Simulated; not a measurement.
# NiS, PBE0: a self-consistent calculation at fixed positions

Program: an electronic-structure code (development build), plane waves with its own PAW datasets. The cell is a known structure type with other elements put in, at an estimated volume. It was generated, and needn't be a real material.

## Input

Lengths are in Å, energies in eV and positions fractional. Keys for the starting density, mixing and convergence are left out.

```yaml
crystal:
  lattice:
    - [0.0, 2.474145, 2.474145]
    - [2.474145, 0.0, 2.474145]
    - [2.474145, 2.474145, 0.0]
  atoms:
    - { symbol: Ni, position: [0.0, 0.0, 0.0], spin: 2.0 }
    - { symbol: S, position: [0.5, 0.5, 0.5] }
kpoints:
  mp_grid: { grid: [6, 6, 6], shift: [0, 0, 0] }
magnetization:
  spin_polarized: true
scf:
  occupations: { method: fermi_dirac, width: 0.0334 }
hamiltonian:
  pseudopotentials: { kind: paw }
  xc: pbe0
basis:
  ecutwfc: 420
```

## Result

- Free energy: -6741.7764 eV per cell, -3370.8882 eV per atom (its zero depends on the PAW datasets)
- Energy extrapolated to zero smearing: -6741.7764 eV per cell
- Valence electrons: 24
- k-points at the start of the run: 16
- Spin: collinear
- Total spin moment of the cell: about 2.0 μB

Electrons near each atom are the smooth valence density's integral over a sphere (radii in Å: Ni 1.38, S 1.32). The spheres may overlap, only waves up to 11 Å⁻¹ are summed, and the values aren't ionic charges. The spin moments are the program's own, from other spheres that don't overlap.

| Atom | Electrons | Spin moment, μB |
|---|---|---|
| Ni 1 | 17.25 | 1.66 |
| S 2 | 5.48 | 0.25 |

Long-wave Fourier components of the smooth valence density, as the integral over the cell of the density times exp(-iG·r), in electrons:

| h k l | d, Å | Re | Im |
|---|---|---|---|
| 0 0 1 | 2.857 | 10.7 | 0.00 |
| 0 1 0 | 2.857 | 10.7 | 0.00 |
| 1 0 0 | 2.857 | 10.7 | 0.00 |
| 1 1 1 | 2.857 | 10.7 | 0.00 |
| 0 1 1 | 2.474 | 13.9 | 0.00 |
| 1 0 1 | 2.474 | 13.9 | 0.00 |
| 1 1 0 | 2.474 | 13.9 | 0.00 |
| 0 1 -1 | 1.750 | 9.64 | 0.00 |
| 1 0 -1 | 1.750 | 9.64 | 0.00 |
| 1 1 2 | 1.750 | 9.64 | 0.00 |
| 1 -1 0 | 1.750 | 9.64 | 0.00 |
| 1 2 1 | 1.750 | 9.64 | 0.00 |
| 2 1 1 | 1.750 | 9.64 | 0.00 |
| 0 1 2 | 1.492 | 7.88 | 0.00 |

This state isn't known to be the ground state.
